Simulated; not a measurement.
# ScCl6YCs2, PBE with spin-orbit coupling: a self-consistent calculation at fixed positions

Program: an electronic-structure code (development build), plane waves with its own PAW datasets. The cell is a known structure type with other elements put in, at an estimated volume. It was generated, and needn't be a real material.

## Input

Lengths are in Å, energies in eV and positions fractional. Keys for the starting density, mixing and convergence are left out.

```yaml
crystal:
  lattice:
    - [0.0, 5.327802, 5.327802]
    - [5.327802, 0.0, 5.327802]
    - [5.327802, 5.327802, 0.0]
  atoms:
    - { symbol: Sc, position: [0.0, 0.0, 0.0] }
    - { symbol: Cl, position: [0.74954, 0.25046, 0.25046] }
    - { symbol: Cl, position: [0.25046, 0.74954, 0.25046] }
    - { symbol: Cl, position: [0.25046, 0.74954, 0.74954] }
    - { symbol: Cl, position: [0.74954, 0.25046, 0.74954] }
    - { symbol: Cl, position: [0.25046, 0.25046, 0.74954] }
    - { symbol: Cl, position: [0.74954, 0.74954, 0.25046] }
    - { symbol: "Y", position: [0.5, 0.5, 0.5] }
    - { symbol: Cs, position: [0.25, 0.25, 0.25] }
    - { symbol: Cs, position: [0.75, 0.75, 0.75] }
kpoints:
  mp_grid: { grid: [3, 3, 3], shift: [0.0, 0.0, 0.0] }
magnetization:
  noncollinear: true
  spin_orbit: true
scf:
  occupations: { method: gaussian, width: 0.0771 }
hamiltonian:
  pseudopotentials: { kind: paw_fr }
  xc: pbe
basis:
  ecutwfc: 420
```

## Result

- Free energy: -23831.6059 eV per cell, -2383.1606 eV per atom (its zero depends on the PAW datasets)
- Energy extrapolated to zero smearing: -23831.5822 eV per cell
- Valence electrons: 82
- k-points at the start of the run: 4
- Spin: spinor wavefunctions, with every site's spin moment under 0.01 μB

Electrons near each atom are the smooth valence density's integral over a sphere (radii in Å: Sc 1.40, Cl 1.28, Y 1.40, Cs 1.40). The spheres may overlap, only waves up to 11 Å⁻¹ are summed, and the values aren't ionic charges.

| Atom | Electrons |
|---|---|
| Sc 1 | 9.49 |
| Cl 2 | 6.26 |
| Cl 3 | 6.26 |
| Cl 4 | 6.26 |
| Cl 5 | 6.26 |
| Cl 6 | 6.26 |
| Cl 7 | 6.26 |
| Y 8 | 8.94 |
| Cs 9 | 6.68 |
| Cs 10 | 6.68 |

Long-wave Fourier components of the smooth valence density, as its integral over the cell times exp(-iG·r), in electrons:

| h k l | d, Å | Re | Im |
|---|---|---|---|
| 0 0 1 | 6.152 | 0.39 | 0.00 |
| 0 1 0 | 6.152 | 0.39 | 0.00 |
| 1 0 0 | 6.152 | 0.39 | 0.00 |
| 1 1 1 | 6.152 | 0.39 | 0.00 |
| 0 1 1 | 5.328 | 16.3 | 0.00 |
| 1 0 1 | 5.328 | 16.3 | 0.00 |
| 1 1 0 | 5.328 | 16.3 | 0.00 |
| 0 1 -1 | 3.767 | 13.5 | 0.00 |
| 1 0 -1 | 3.767 | 13.5 | 0.00 |
| 1 1 2 | 3.767 | 13.5 | 0.00 |
| 1 2 1 | 3.767 | 13.5 | 0.00 |
| 1 -1 0 | 3.767 | 13.5 | 0.00 |
| 2 1 1 | 3.767 | 13.5 | 0.00 |
| 1 2 2 | 3.213 | 1.07 | 0.00 |

A later search on this cell and these settings reached a state 12 meV per atom lower, so the state above isn't the ground state.
